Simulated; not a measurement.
# CoGa8Tm2, PBE: a self-consistent calculation at fixed positions

Program: an electronic-structure code (development build), plane waves with its own PAW datasets. The cell is a known structure type with other elements put in, then strained and with its atoms displaced. It was generated, and needn't be a real material.

## Input

Lengths are in Å, energies in eV and positions fractional. Keys for the starting density, mixing and convergence are left out.

```yaml
crystal:
  lattice:
    - [4.042391, -0.007808, -0.044303]
    - [-0.007808, 4.087494, -0.001643]
    - [-0.116017, -0.004303, 10.801221]
  atoms:
    - { symbol: Co, position: [0.038185, 0.014081, 0.988438] }
    - { symbol: Ga, position: [0.952183, 0.479589, 0.109428] }
    - { symbol: Ga, position: [0.494246, 0.966776, 0.112529] }
    - { symbol: Ga, position: [0.980706, 0.481791, 0.892035] }
    - { symbol: Ga, position: [0.526659, 0.946544, 0.900909] }
    - { symbol: Ga, position: [0.501687, 0.455088, 0.290154] }
    - { symbol: Ga, position: [0.486789, 0.458182, 0.710882] }
    - { symbol: Tm, position: [0.997001, 0.084963, 0.306902] }
    - { symbol: Tm, position: [0.004118, 0.022622, 0.68896] }
    - { symbol: Ga, position: [0.07107, 0.513887, 0.486692] }
    - { symbol: Ga, position: [0.5034, 0.003818, 0.495445] }
kpoints:
  mp_grid: { grid: [5, 5, 2], shift: [0.5, 0.5, 0.0] }
magnetization:
  spin_polarized: false
scf:
  occupations: { method: fermi_dirac }
  lower_state_search: "off"
hamiltonian:
  pseudopotentials: { kind: paw }
  xc: pbe
basis:
  ecutwfc: 420
```

## Result

- Free energy: -61214.8829 eV per cell, -5564.9894 eV per atom (its zero depends on the PAW datasets)
- Energy extrapolated to zero smearing: -61214.5534 eV per cell
- Valence electrons: 167
- k-points at the start of the run: 26
- Spin: not polarised

Electrons near each atom are the smooth valence density's integral over a sphere (radii in Å: Co 1.39, Ga 1.40, Tm 1.40). The spheres may overlap, only waves up to 11 Å⁻¹ are summed, and the values aren't ionic charges.

| Atom | Electrons |
|---|---|
| Co 1 | 17.50 |
| Ga 2 | 12.34 |
| Ga 3 | 12.38 |
| Ga 4 | 12.46 |
| Ga 5 | 12.51 |
| Ga 6 | 12.24 |
| Ga 7 | 12.08 |
| Tm 8 | 21.30 |
| Tm 9 | 21.11 |
| Ga 10 | 12.13 |
| Ga 11 | 12.06 |

Long-wave Fourier components of the smooth valence density, as its integral over the cell times exp(-iG·r), in electrons:

| h k l | d, Å | Re | Im |
|---|---|---|---|
| 0 0 1 | 10.799 | 8.43 | -1.32 |
| 0 0 2 | 5.400 | -1.72 | 3.67 |
| 0 1 0 | 4.088 | 27.5 | -15.3 |
| 1 0 0 | 4.042 | 28.3 | -2.91 |
| 0 1 -1 | 3.824 | 13.5 | 3.32 |
| 0 1 1 | 3.822 | -0.36 | 8.73 |
| 1 0 -1 | 3.812 | 4.83 | 4.14 |
| 1 0 1 | 3.759 | 7.74 | 6.63 |
| 0 0 3 | 3.600 | 21.3 | 1.92 |
| 1 0 -2 | 3.270 | 3.29 | -7.92 |
| 0 1 -2 | 3.260 | 4.37 | 14.7 |
| 0 1 2 | 3.258 | 10.2 | 11.0 |
| 1 0 2 | 3.203 | 3.28 | -2.18 |
| 1 -1 0 | 2.880 | 6.37 | 11.2 |

This state isn't known to be the ground state.
